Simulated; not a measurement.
# Lu2Cl2O4H4, a composed functional: a self-consistent calculation at fixed positions

Program: an electronic-structure code (development build), plane waves with its own PAW datasets. The cell is strained, with displaced atoms. It was generated, and needn't be a real material.

## Input

Lengths are in Å, energies in eV and positions fractional. Keys for the starting density, mixing and convergence are left out.

```yaml
crystal:
  lattice:
    - [6.081223, -0.016893, -0.020583]
    - [-0.009597, 3.463324, -0.004332]
    - [-1.679422, -0.003199, 6.184958]
  atoms:
    - { symbol: Lu, position: [0.264705, 0.232133, 0.114431] }
    - { symbol: Lu, position: [0.723385, 0.741369, 0.903755] }
    - { symbol: Cl, position: [0.22598, 0.737193, 0.407078] }
    - { symbol: Cl, position: [0.772378, 0.259065, 0.5882] }
    - { symbol: O, position: [0.10544, 0.748045, 0.908711] }
    - { symbol: O, position: [0.892697, 0.280753, 0.098381] }
    - { symbol: H, position: [0.140065, 0.723018, 0.766923] }
    - { symbol: H, position: [0.87978, 0.245076, 0.237405] }
    - { symbol: O, position: [0.52544, 0.770874, 0.15935] }
    - { symbol: O, position: [0.457438, 0.255625, 0.84391] }
    - { symbol: H, position: [0.639974, 0.738948, 0.28686] }
    - { symbol: H, position: [0.354785, 0.241523, 0.694053] }
kpoints:
  mp_grid: { grid: [3, 5, 3], shift: [0.0, 0.0, 0.5] }
magnetization:
  spin_polarized: false
scf:
  occupations: { method: fermi_dirac, width: 0.016 }
  lower_state_search: "off"
hamiltonian:
  pseudopotentials: { kind: paw }
  xc: { exchange: rpw86, correlation: none }
basis:
  ecutwfc: 420
```

## Result

- Free energy: -33864.4711 eV per cell, -2822.0393 eV per atom (its zero depends on the PAW datasets)
- Energy extrapolated to zero smearing: -33864.4711 eV per cell
- Valence electrons: 92
- k-points at the start of the run: 23
- Spin: not polarised

Electrons near each atom are the smooth valence density's integral over a sphere (radii in Å: Lu 1.40, Cl 1.28, O 0.95, H 0.66). The spheres may overlap, only waves up to 11 Å⁻¹ are summed, and the values aren't ionic charges.

| Atom | Electrons |
|---|---|
| Lu 1 | 23.08 |
| Lu 2 | 23.03 |
| Cl 3 | 6.36 |
| Cl 4 | 6.31 |
| O 5 | 5.94 |
| O 6 | 6.03 |
| H 7 | 1.00 |
| H 8 | 1.18 |
| O 9 | 5.98 |
| O 10 | 5.90 |
| H 11 | 1.17 |
| H 12 | 0.99 |

Long-wave Fourier components of the smooth valence density, as its integral over the cell times exp(-iG·r), in electrons:

| h k l | d, Å | Re | Im |
|---|---|---|---|
| 0 0 1 | 6.179 | 40.3 | -2.43 |
| 1 0 0 | 5.863 | -6.08 | -0.83 |
| 1 0 -1 | 4.961 | 19.6 | 1.59 |
| 1 0 1 | 3.782 | -24.9 | 0.09 |
| 0 1 0 | 3.463 | -0.14 | 0.12 |
| 1 0 -2 | 3.093 | 25.1 | 5.02 |
| 0 0 2 | 3.090 | 9.44 | -1.05 |
| 0 1 -1 | 3.024 | 15.2 | 3.43 |
| 0 1 1 | 3.018 | -14.1 | -0.46 |
| 1 -1 0 | 2.990 | 21.9 | -1.79 |
| 1 1 0 | 2.974 | -24.5 | -4.37 |
| 2 0 -1 | 2.971 | -20.0 | -3.30 |
| 2 0 0 | 2.932 | -29.3 | -1.64 |
| 1 -1 -1 | 2.844 | 18.5 | -1.57 |

This state isn't known to be the ground state.
